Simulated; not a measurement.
# Pd3LuB, PBE: a self-consistent calculation at fixed positions

Program: an electronic-structure code (development build), plane waves with its own PAW datasets. The cell is strained, with displaced atoms. It was generated, and needn't be a real material.

## Input

Lengths are in Å, energies in eV and positions fractional. Keys for the starting density, mixing and convergence are left out.

```yaml
crystal:
  lattice:
    - [3.993023, -0.024721, -0.00635]
    - [-0.024721, 4.066859, -0.056869]
    - [-0.00635, -0.056869, 4.024531]
  atoms:
    - { symbol: Pd, position: [0.997804, 0.492912, 0.505933] }
    - { symbol: Pd, position: [0.519227, 0.0245, 0.492129] }
    - { symbol: Pd, position: [0.47592, 0.500322, 0.0093] }
    - { symbol: Lu, position: [0.988643, 0.009424, 0.998947] }
    - { symbol: B, position: [0.492968, 0.507745, 0.471088] }
kpoints:
  mp_grid: { grid: [5, 5, 5], shift: [0.5, 0.0, 0.5] }
magnetization:
  spin_polarized: false
scf:
  occupations: { method: fermi_dirac, width: 0.1427 }
  lower_state_search: "off"
hamiltonian:
  pseudopotentials: { kind: paw }
  xc: pbe
basis:
  ecutwfc: 420
```

## Result

- Free energy: -35808.2215 eV per cell, -7161.6443 eV per atom (its zero depends on the PAW datasets)
- Energy extrapolated to zero smearing: -35808.1321 eV per cell
- Valence electrons: 82
- k-points at the start of the run: 63
- Spin: not polarised

Electrons near each atom are the smooth valence density's integral over a sphere (radii in Å: Pd 1.40, Lu 1.40, B 1.15). The spheres may overlap, only waves up to 11 Å⁻¹ are summed, and the values aren't ionic charges.

| Atom | Electrons |
|---|---|
| Pd 1 | 17.93 |
| Pd 2 | 17.88 |
| Pd 3 | 17.94 |
| Lu 4 | 23.11 |
| B 5 | 3.91 |

Long-wave Fourier components of the smooth valence density, as its integral over the cell times exp(-iG·r), in electrons:

| h k l | d, Å | Re | Im |
|---|---|---|---|
| 0 1 0 | 4.065 | 3.72 | -3.85 |
| 0 0 1 | 4.023 | 3.94 | -1.23 |
| 1 0 0 | 3.993 | 4.12 | 1.10 |
| 0 1 -1 | 2.901 | 6.94 | 1.15 |
| 1 -1 0 | 2.866 | 6.49 | 4.01 |
| 1 0 -1 | 2.839 | 6.78 | -3.91 |
| 1 1 0 | 2.831 | 7.04 | 4.23 |
| 1 0 1 | 2.829 | 6.66 | 0.04 |
| 0 1 1 | 2.820 | 6.75 | 1.23 |
| 1 -1 1 | 2.354 | 41.0 | 2.73 |
| 1 1 -1 | 2.340 | 40.2 | 0.10 |
| 1 -1 -1 | 2.316 | 40.2 | 3.69 |
| 1 1 1 | 2.292 | 39.8 | -0.92 |
| 0 2 0 | 2.033 | 35.5 | -3.21 |

This state isn't known to be the ground state.
